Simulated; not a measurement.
# Yb2Ir4, PBE: a self-consistent calculation at fixed positions

Program: an electronic-structure code (development build), plane waves with its own PAW datasets. The cell is a known structure type with other elements put in, then strained and with its atoms displaced. It was generated, and needn't be a real material.

## Input

Lengths are in Å, energies in eV and positions fractional. Keys for the starting density, mixing and convergence are left out.

```yaml
crystal:
  lattice:
    - [-0.118863, 3.622193, 3.480519]
    - [3.603422, -0.084536, 3.446191]
    - [3.638, 3.622444, -0.119114]
  atoms:
    - { symbol: Yb, position: [0.00422, 0.984915, 0.991438] }
    - { symbol: Yb, position: [0.24333, 0.216512, 0.267849] }
    - { symbol: Ir, position: [0.600439, 0.655914, 0.623887] }
    - { symbol: Ir, position: [0.080734, 0.651403, 0.636174] }
    - { symbol: Ir, position: [0.609408, 0.622781, 0.139962] }
    - { symbol: Ir, position: [0.616543, 0.116854, 0.648223] }
kpoints:
  mp_grid: { grid: [4, 4, 4], shift: [0.0, 0.5, 0.5] }
magnetization:
  spin_polarized: false
scf:
  occupations: { method: fermi_dirac }
  lower_state_search: "off"
hamiltonian:
  pseudopotentials: { kind: paw }
  xc: pbe
basis:
  ecutwfc: 420
```

## Result

- Free energy: -75333.1762 eV per cell, -12555.5294 eV per atom (its zero depends on the PAW datasets)
- Energy extrapolated to zero smearing: -75333.0059 eV per cell
- Valence electrons: 116
- k-points at the start of the run: 32
- Spin: not polarised

Electrons near each atom are the smooth valence density's integral over a sphere (radii in Å: Yb 1.40, Ir 1.40). The spheres may overlap, only waves up to 11 Å⁻¹ are summed, and the values aren't ionic charges.

| Atom | Electrons |
|---|---|
| Yb 1 | 22.38 |
| Yb 2 | 22.37 |
| Ir 3 | 16.59 |
| Ir 4 | 16.53 |
| Ir 5 | 16.44 |
| Ir 6 | 16.56 |

Long-wave Fourier components of the smooth valence density, as its integral over the cell times exp(-iG·r), in electrons:

| h k l | d, Å | Re | Im |
|---|---|---|---|
| 0 0 1 | 4.242 | 0.19 | 0.88 |
| 1 0 0 | 4.237 | 1.59 | -1.85 |
| 0 1 0 | 4.183 | 9.12 | 4.28 |
| 1 1 1 | 4.056 | -1.00 | 3.08 |
| 0 1 1 | 3.677 | -3.02 | 1.38 |
| 1 0 1 | 3.663 | -1.65 | 1.77 |
| 1 1 0 | 3.520 | -1.12 | -3.31 |
| 1 -1 0 | 2.626 | 29.9 | -4.45 |
| 1 0 -1 | 2.599 | 29.9 | -0.56 |
| 0 1 -1 | 2.569 | 28.7 | 0.25 |
| 1 1 2 | 2.565 | 29.1 | 2.08 |
| 2 1 1 | 2.508 | 29.0 | 1.48 |
| 1 2 1 | 2.490 | 27.7 | 9.07 |
| 1 -1 -1 | 2.244 | 20.7 | 22.6 |

This state isn't known to be the ground state.
